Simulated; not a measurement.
# Br8Th2, PBE: a self-consistent calculation at fixed positions

Program: an electronic-structure code (development build), plane waves with its own PAW datasets. The cell is a known structure type with other elements put in, then strained and with its atoms displaced. It was generated, and needn't be a real material.

## Input

Lengths are in Å, energies in eV and positions fractional. Keys for the starting density, mixing and convergence are left out.

```yaml
crystal:
  lattice:
    - [-4.384104, 4.431907, 3.9166]
    - [4.496699, -4.284038, 3.876501]
    - [4.547364, 4.447298, -3.748506]
  atoms:
    - { symbol: Br, position: [0.372984, 0.790935, 0.554977] }
    - { symbol: Br, position: [0.797703, 0.737207, 0.443784] }
    - { symbol: Br, position: [0.719852, 0.80821, 0.917173] }
    - { symbol: Br, position: [0.795571, 0.365504, 0.076476] }
    - { symbol: Br, position: [0.643353, 0.237248, 0.433344] }
    - { symbol: Br, position: [0.21069, 0.646609, 0.943796] }
    - { symbol: Br, position: [0.276485, 0.223902, 0.079334] }
    - { symbol: Br, position: [0.217486, 0.259567, 0.549561] }
    - { symbol: Th, position: [0.855629, 0.097904, 0.73449] }
    - { symbol: Th, position: [0.12309, 0.868616, 0.248677] }
kpoints:
  mp_grid: { grid: [3, 3, 3], shift: [0.0, 0.5, 0.5] }
magnetization:
  spin_polarized: false
scf:
  occupations: { method: fermi_dirac }
  lower_state_search: "off"
hamiltonian:
  pseudopotentials: { kind: paw }
  xc: pbe
basis:
  ecutwfc: 420
```

## Result

- Free energy: -48749.2658 eV per cell, -4874.9266 eV per atom (its zero depends on the PAW datasets)
- Energy extrapolated to zero smearing: -48749.2658 eV per cell
- Valence electrons: 80
- k-points at the start of the run: 14
- Spin: not polarised

Electrons near each atom are the smooth valence density's integral over a sphere (radii in Å: Br 1.40, Th 1.40). The spheres may overlap, only waves up to 11 Å⁻¹ are summed, and the values aren't ionic charges.

| Atom | Electrons |
|---|---|
| Br 1 | 6.17 |
| Br 2 | 6.17 |
| Br 3 | 6.17 |
| Br 4 | 6.10 |
| Br 5 | 6.10 |
| Br 6 | 6.11 |
| Br 7 | 6.10 |
| Br 8 | 6.12 |
| Th 9 | 8.47 |
| Th 10 | 8.45 |

Long-wave Fourier components of the smooth valence density, as its integral over the cell times exp(-iG·r), in electrons:

| h k l | d, Å | Re | Im |
|---|---|---|---|
| 0 0 1 | 6.446 | -1.75 | -1.25 |
| 1 -1 0 | 6.221 | 1.05 | -0.05 |
| 0 1 0 | 5.981 | 9.63 | 1.02 |
| 1 0 0 | 5.963 | 7.67 | 0.88 |
| 1 0 -1 | 5.820 | 11.5 | 0.15 |
| 0 1 -1 | 5.747 | -7.29 | -1.76 |
| 1 -1 -1 | 4.519 | 18.2 | -0.27 |
| 1 -1 1 | 4.435 | -20.9 | 1.70 |
| 1 1 -1 | 3.893 | 1.33 | 1.66 |
| 0 1 1 | 3.682 | -3.40 | 2.28 |
| 1 0 1 | 3.655 | -0.67 | -1.69 |
| 1 0 -2 | 3.557 | 0.38 | -0.79 |
| 1 -2 0 | 3.547 | 4.90 | 2.96 |
| 2 -1 0 | 3.536 | 0.50 | -1.28 |

This state isn't known to be the ground state.
